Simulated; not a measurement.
# HoSb, r2SCAN +U: a self-consistent calculation at fixed positions

Program: an electronic-structure code (development build), plane waves with its own PAW datasets. The cell is a known structure type with other elements put in, at an estimated volume. It was generated, and needn't be a real material.

## Input

Lengths are in Å, energies in eV and positions fractional. Keys for the starting density, mixing and convergence are left out.

```yaml
crystal:
  lattice:
    - [0.0, 3.062362, 3.062362]
    - [3.062362, 0.0, 3.062362]
    - [3.062362, 3.062362, 0.0]
  symmetry: { detect: false, time_reversal: true }
  atoms:
    - { symbol: Ho, position: [0.0, 0.0, 0.0] }
    - { symbol: Sb, position: [0.5, 0.5, 0.5] }
kpoints:
  mp_grid: { grid: [5, 5, 5], shift: [0.0, 0.0, 0.0] }
magnetization:
  spin_polarized: false
scf:
  occupations: { method: cold, width: 0.1762 }
hamiltonian:
  pseudopotentials: { kind: paw }
  xc: r2scan
  hubbard:
    projectors: all-electron-ortho-atomic
    sites: [{ species: Ho, l: f, u_eff: 5.18 }]
basis:
  ecutwfc: 500
```

## Result

- Free energy: -17828.0596 eV per cell, -8914.0298 eV per atom (its zero depends on the PAW datasets)
- Energy extrapolated to zero smearing: -17828.0564 eV per cell
- Valence electrons: 36
- k-points at the start of the run: 63
- Spin: not polarised

Electrons near each atom are the smooth valence density's integral over a sphere (radii in Å: Ho 1.40, Sb 1.40). The spheres may overlap, only waves up to 11 Å⁻¹ are summed, and the values aren't ionic charges.

| Atom | Electrons |
|---|---|
| Ho 1 | 18.76 |
| Sb 2 | 13.36 |

Eigenvalues of the Hubbard occupation matrices (for one spin):

- Ho 1 4f: 0.02 0.10 1.00 1.00 1.00 1.00 1.00

Long-wave Fourier components of the smooth valence density, as its integral over the cell times exp(-iG·r), in electrons:

| h k l | d, Å | Re | Im |
|---|---|---|---|
| 0 1 0 | 3.536 | 4.68 | 0.00 |
| 1 0 0 | 3.536 | 4.68 | 0.00 |
| 0 0 1 | 3.536 | 4.68 | 0.00 |
| 1 1 1 | 3.536 | 4.68 | 0.00 |
| 1 1 0 | 3.062 | 22.7 | 0.00 |
| 0 1 1 | 3.062 | 22.7 | 0.00 |
| 1 0 1 | 3.062 | 22.7 | 0.00 |
| 1 -1 0 | 2.165 | 16.6 | 0.00 |
| 1 2 1 | 2.165 | 16.6 | 0.00 |
| 2 1 1 | 2.165 | 16.6 | 0.00 |
| 0 1 -1 | 2.165 | 16.6 | 0.00 |
| 1 0 -1 | 2.165 | 16.6 | 0.00 |
| 1 1 2 | 2.165 | 16.6 | 0.00 |
| 1 2 0 | 1.847 | 3.20 | 0.00 |

This state isn't known to be the ground state.
